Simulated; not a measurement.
# Br4Bi2Ag2K2, LC-ωPBE: a self-consistent calculation at fixed positions

Program: an electronic-structure code (development build), plane waves with its own PAW datasets. The cell is a known structure type with other elements put in, at an estimated volume. It was generated, and needn't be a real material.

## Input

Lengths are in Å, energies in eV and positions fractional. Keys for the starting density, mixing and convergence are left out.

```yaml
crystal:
  lattice:
    - [4.287365, 0.0, 0.0]
    - [2.143682, -7.402209, 0.0]
    - [0.0, 0.0, -9.526998]
  atoms:
    - { symbol: Br, position: [0.34378, 0.31244, 0.43785] }
    - { symbol: Br, position: [0.65622, 0.68756, 0.93785] }
    - { symbol: Br, position: [0.65622, 0.68756, 0.56215] }
    - { symbol: Br, position: [0.34378, 0.31244, 0.06215] }
    - { symbol: Bi, position: [0.29152, 0.41696, 0.75] }
    - { symbol: Bi, position: [0.70848, 0.58304, 0.25] }
    - { symbol: Ag, position: [0.0, 0.0, 0.5] }
    - { symbol: Ag, position: [0.0, 0.0, 0.0] }
    - { symbol: K, position: [0.91903, 0.16194, 0.75] }
    - { symbol: K, position: [0.08097, 0.83806, 0.25] }
kpoints:
  mp_grid: { grid: [3, 2, 1], shift: [0, 0, 0] }
magnetization:
  spin_polarized: false
scf:
  occupations: { method: fermi_dirac }
hamiltonian:
  pseudopotentials: { kind: paw }
  xc: lc_wpbe
basis:
  ecutwfc: 420
```

## Result

The hybrid ran on the mesh above. Its free energy and density were then corrected to a 5×3×2 mesh, by adding the change that a PBE run showed between the two meshes.

- Free energy: -54158.9953 eV per cell, -5415.8995 eV per atom (its zero depends on the PAW datasets)
- Valence electrons: 114
- k-points at the start of the run: 4
- Spin: not polarised

Electrons near each atom are the smooth valence density's integral over a sphere (radii in Å: Br 1.40, Bi 1.40, Ag 1.40, K 1.40). The spheres may overlap, only waves up to 11 Å⁻¹ are summed, and the values aren't ionic charges.

| Atom | Electrons |
|---|---|
| Br 1 | 6.01 |
| Br 2 | 6.01 |
| Br 3 | 6.01 |
| Br 4 | 6.01 |
| Bi 5 | 12.80 |
| Bi 6 | 12.80 |
| Ag 7 | 17.75 |
| Ag 8 | 17.75 |
| K 9 | 8.05 |
| K 10 | 8.05 |

Long-wave Fourier components of the smooth valence density, as its integral over the cell times exp(-iG·r), in electrons:

| h k l | d, Å | Re | Im |
|---|---|---|---|
| 0 1 0 | 7.402 | 10.8 | 0.00 |
| 0 1 1 | 5.845 | 17.0 | 0.00 |
| 0 1 -1 | 5.845 | -17.0 | 0.00 |
| 0 0 2 | 4.763 | 9.38 | 0.00 |
| 1 0 0 | 4.118 | 25.6 | 0.00 |
| 1 1 0 | 4.118 | 25.6 | 0.00 |
| 0 1 2 | 4.006 | 36.4 | 0.00 |
| 0 1 -2 | 4.006 | 36.4 | 0.00 |
| 1 0 1 | 3.780 | 7.74 | 0.00 |
| 1 0 -1 | 3.780 | -7.74 | 0.00 |
| 1 1 1 | 3.780 | -7.91 | 0.00 |
| 1 1 -1 | 3.780 | 7.91 | 0.00 |
| 0 2 0 | 3.701 | 21.3 | 0.00 |
| 0 2 1 | 3.450 | -1.62 | 0.00 |

This state isn't known to be the ground state.
